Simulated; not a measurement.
# Ba2ErNbO6, RPBE: a self-consistent calculation at fixed positions

Program: an electronic-structure code (development build), plane waves with its own PAW datasets. The cell is a known structure type with other elements put in, then strained and with its atoms displaced. It was generated, and needn't be a real material.

## Input

Lengths are in Å, energies in eV and positions fractional. Keys for the starting density, mixing and convergence are left out.

```yaml
crystal:
  lattice:
    - [1.690972, 2.933501, 4.759794]
    - [1.689503, -2.932392, 4.759633]
    - [3.383332, 0.000716, -4.760673]
  atoms:
    - { symbol: Ba, position: [0.253863, 0.247632, 0.757397] }
    - { symbol: Ba, position: [0.728607, 0.743052, 0.225148] }
    - { symbol: Er, position: [0.000402, 0.004662, 0.034334] }
    - { symbol: Nb, position: [0.469005, 0.497753, 0.466847] }
    - { symbol: O, position: [0.309143, 0.26152, 0.357949] }
    - { symbol: O, position: [0.711701, 0.703737, 0.612869] }
    - { symbol: O, position: [0.271817, 0.74842, 0.752079] }
    - { symbol: O, position: [0.264251, 0.74143, 0.296601] }
    - { symbol: O, position: [0.750757, 0.245325, 0.260401] }
    - { symbol: O, position: [0.779345, 0.312529, 0.775532] }
kpoints:
  mp_grid: { grid: [4, 4, 4], shift: [0.5, 0.5, 0.5] }
magnetization:
  spin_polarized: false
scf:
  occupations: { method: fermi_dirac }
  lower_state_search: "off"
hamiltonian:
  pseudopotentials: { kind: paw }
  xc: rpbe
basis:
  ecutwfc: 420
```

## Result

- Free energy: -32000.5363 eV per cell, -3200.0536 eV per atom (its zero depends on the PAW datasets)
- Energy extrapolated to zero smearing: -32000.2084 eV per cell
- Valence electrons: 91
- k-points at the start of the run: 32
- Spin: not polarised

Electrons near each atom are the smooth valence density's integral over a sphere (radii in Å: Ba 1.40, Er 1.40, Nb 1.40, O 0.95). The spheres may overlap, only waves up to 11 Å⁻¹ are summed, and the values aren't ionic charges.

| Atom | Electrons |
|---|---|
| Ba 1 | 7.44 |
| Ba 2 | 7.48 |
| Er 3 | 20.35 |
| Nb 4 | 13.22 |
| O 5 | 5.91 |
| O 6 | 5.77 |
| O 7 | 5.71 |
| O 8 | 5.94 |
| O 9 | 5.80 |
| O 10 | 5.68 |

Long-wave Fourier components of the smooth valence density, as its integral over the cell times exp(-iG·r), in electrons:

| h k l | d, Å | Re | Im |
|---|---|---|---|
| 1 0 0 | 4.785 | 4.24 | -1.57 |
| 0 1 0 | 4.784 | 4.09 | -0.43 |
| 0 0 1 | 4.781 | 0.97 | -6.10 |
| 1 1 -1 | 4.760 | 6.47 | 3.35 |
| 0 1 -1 | 4.139 | 23.8 | 1.96 |
| 1 0 -1 | 4.138 | 23.9 | 3.28 |
| 1 1 0 | 4.135 | 25.8 | -3.73 |
| 1 -1 0 | 2.933 | 18.3 | 0.72 |
| 1 0 1 | 2.931 | 22.7 | 2.27 |
| 0 1 1 | 2.929 | 20.8 | -5.84 |
| 2 1 -1 | 2.921 | 17.3 | 4.35 |
| 1 1 -2 | 2.920 | 13.3 | 1.94 |
| 1 2 -1 | 2.920 | 19.8 | 4.09 |
| 1 -1 1 | 2.501 | 3.75 | -4.24 |

This state isn't known to be the ground state.
